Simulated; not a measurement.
# Fe3O8ClPb4, PBE: a self-consistent calculation at fixed positions

Program: an electronic-structure code (development build), plane waves with its own PAW datasets. The cell is strained, with displaced atoms. It was generated, and needn't be a real material.

## Input

Lengths are in Å, energies in eV and positions fractional. Keys for the starting density, mixing and convergence are left out.

```yaml
crystal:
  lattice:
    - [3.899846, 0.011369, -0.017819]
    - [0.011369, 3.89293, 0.027298]
    - [-0.069672, 0.106736, 15.257693]
  atoms:
    - { symbol: Fe, position: [0.996179, 0.997984, 0.500882] }
    - { symbol: O, position: [0.015945, 0.506952, 0.499268] }
    - { symbol: O, position: [0.488498, 0.98782, 0.502107] }
    - { symbol: Cl, position: [9.3e-05, 0.980108, 0.999553] }
    - { symbol: Pb, position: [0.510107, 0.497933, 0.119543] }
    - { symbol: Pb, position: [0.500229, 0.513299, 0.88349] }
    - { symbol: Pb, position: [0.507746, 0.517746, 0.380143] }
    - { symbol: Pb, position: [0.503629, 0.493066, 0.619352] }
    - { symbol: Fe, position: [0.998593, 0.004668, 0.24346] }
    - { symbol: Fe, position: [0.992185, 0.001026, 0.756255] }
    - { symbol: O, position: [0.001324, 0.995772, 0.369767] }
    - { symbol: O, position: [0.018604, 0.986822, 0.631652] }
    - { symbol: O, position: [0.004446, 0.49724, 0.214129] }
    - { symbol: O, position: [0.494726, 0.98462, 0.21212] }
    - { symbol: O, position: [0.997336, 0.507726, 0.788299] }
    - { symbol: O, position: [0.499249, 0.00334, 0.782851] }
kpoints:
  mp_grid: { grid: [5, 5, 2], shift: [0.5, 0.0, 0.0] }
magnetization:
  spin_polarized: false
scf:
  occupations: { method: fermi_dirac }
  lower_state_search: "off"
hamiltonian:
  pseudopotentials: { kind: paw }
  xc: pbe
basis:
  ecutwfc: 420
```

## Result

- Free energy: -66681.5849 eV per cell, -4167.5991 eV per atom (its zero depends on the PAW datasets)
- Energy extrapolated to zero smearing: -66681.2673 eV per cell
- Valence electrons: 159
- k-points at the start of the run: 26
- Spin: not polarised

Electrons near each atom are the smooth valence density's integral over a sphere (radii in Å: Fe 1.40, O 0.95, Cl 1.28, Pb 1.40). The spheres may overlap, only waves up to 11 Å⁻¹ are summed, and the values aren't ionic charges.

| Atom | Electrons |
|---|---|
| Fe 1 | 16.47 |
| O 2 | 5.64 |
| O 3 | 5.64 |
| Cl 4 | 6.19 |
| Pb 5 | 11.89 |
| Pb 6 | 11.86 |
| Pb 7 | 11.76 |
| Pb 8 | 11.76 |
| Fe 9 | 16.06 |
| Fe 10 | 16.10 |
| O 11 | 5.58 |
| O 12 | 5.59 |
| O 13 | 5.61 |
| O 14 | 5.61 |
| O 15 | 5.61 |
| O 16 | 5.60 |

Long-wave Fourier components of the smooth valence density, as its integral over the cell times exp(-iG·r), in electrons:

| h k l | d, Å | Re | Im |
|---|---|---|---|
| 0 0 1 | 15.256 | -22.1 | -0.01 |
| 0 0 2 | 7.628 | -14.7 | -0.49 |
| 0 0 3 | 5.085 | -27.2 | 0.56 |
| 1 0 0 | 3.900 | 16.0 | 0.55 |
| 0 1 0 | 3.893 | 16.0 | 3.25 |
| 0 0 4 | 3.814 | 18.8 | 0.64 |
| 1 0 -1 | 3.787 | -14.0 | 0.86 |
| 0 1 1 | 3.784 | -14.1 | -0.01 |
| 1 0 1 | 3.770 | -13.8 | 0.96 |
| 0 1 -1 | 3.759 | -14.3 | -0.83 |
| 0 1 2 | 3.487 | -13.2 | 0.70 |
| 1 0 -2 | 3.485 | -10.8 | -1.41 |
| 1 0 2 | 3.459 | -11.6 | -0.41 |
| 0 1 -2 | 3.448 | -9.64 | 1.90 |

This state isn't known to be the ground state.
